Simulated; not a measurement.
# Pb2Rb2, a composed functional: a self-consistent calculation at fixed positions

Program: an electronic-structure code (development build), plane waves with its own PAW datasets. The cell is a known structure type with other elements put in, at an estimated volume. It was generated, and needn't be a real material.

## Input

Lengths are in Å, energies in eV and positions fractional. Keys for the starting density, mixing and convergence are left out.

```yaml
crystal:
  lattice:
    - [0.0, 7.233619, 0.0]
    - [7.233619, 0.0, 0.0]
    - [3.616809, 3.616809, -6.10538]
  atoms:
    - { symbol: Pb, position: [0.117, 0.117, 0.766] }
    - { symbol: Pb, position: [0.883, 0.883, 0.234] }
    - { symbol: Rb, position: [0.347, 0.347, 0.306] }
    - { symbol: Rb, position: [0.653, 0.653, 0.694] }
kpoints:
  mp_grid: { grid: [3, 3, 3], shift: [0.0, 0.0, 0.0] }
magnetization:
  spin_polarized: false
scf:
  occupations: { method: fermi_dirac }
  lower_state_search: "off"
hamiltonian:
  pseudopotentials: { kind: paw }
  xc: { exchange: pbe, correlation: pbe }
basis:
  ecutwfc: 420
```

## Result

- Free energy: -30344.5488 eV per cell, -7586.1372 eV per atom (its zero depends on the PAW datasets)
- Energy extrapolated to zero smearing: -30344.5355 eV per cell
- Valence electrons: 46
- k-points at the start of the run: 6
- Spin: not polarised

Electrons near each atom are the smooth valence density's integral over a sphere (radii in Å: Pb 1.40, Rb 1.40). The spheres may overlap, only waves up to 11 Å⁻¹ are summed, and the values aren't ionic charges.

| Atom | Electrons |
|---|---|
| Pb 1 | 12.07 |
| Pb 2 | 12.07 |
| Rb 3 | 7.51 |
| Rb 4 | 7.51 |

Long-wave Fourier components of the smooth valence density, as the integral over the cell of the density times exp(-iG·r), in electrons:

| h k l | d, Å | Re | Im |
|---|---|---|---|
| 0 1 0 | 6.224 | 9.67 | 0.00 |
| 1 0 0 | 6.224 | 9.67 | 0.00 |
| 0 1 1 | 6.224 | 9.67 | 0.00 |
| 1 0 1 | 6.224 | 9.67 | 0.00 |
| 0 0 1 | 6.105 | -2.39 | 0.00 |
| 1 1 1 | 5.115 | 35.1 | 0.00 |
| 1 -1 0 | 5.115 | 35.1 | 0.00 |
| 1 1 0 | 3.921 | -1.97 | 0.00 |
| 1 1 2 | 3.921 | -1.97 | 0.00 |
| 1 -1 1 | 3.921 | -1.97 | 0.00 |
| 1 -1 -1 | 3.921 | -1.97 | 0.00 |
| 0 2 1 | 3.617 | 28.1 | 0.00 |
| 2 0 1 | 3.617 | 28.1 | 0.00 |
| 0 1 2 | 3.547 | -0.75 | 0.00 |

This state isn't known to be the ground state.
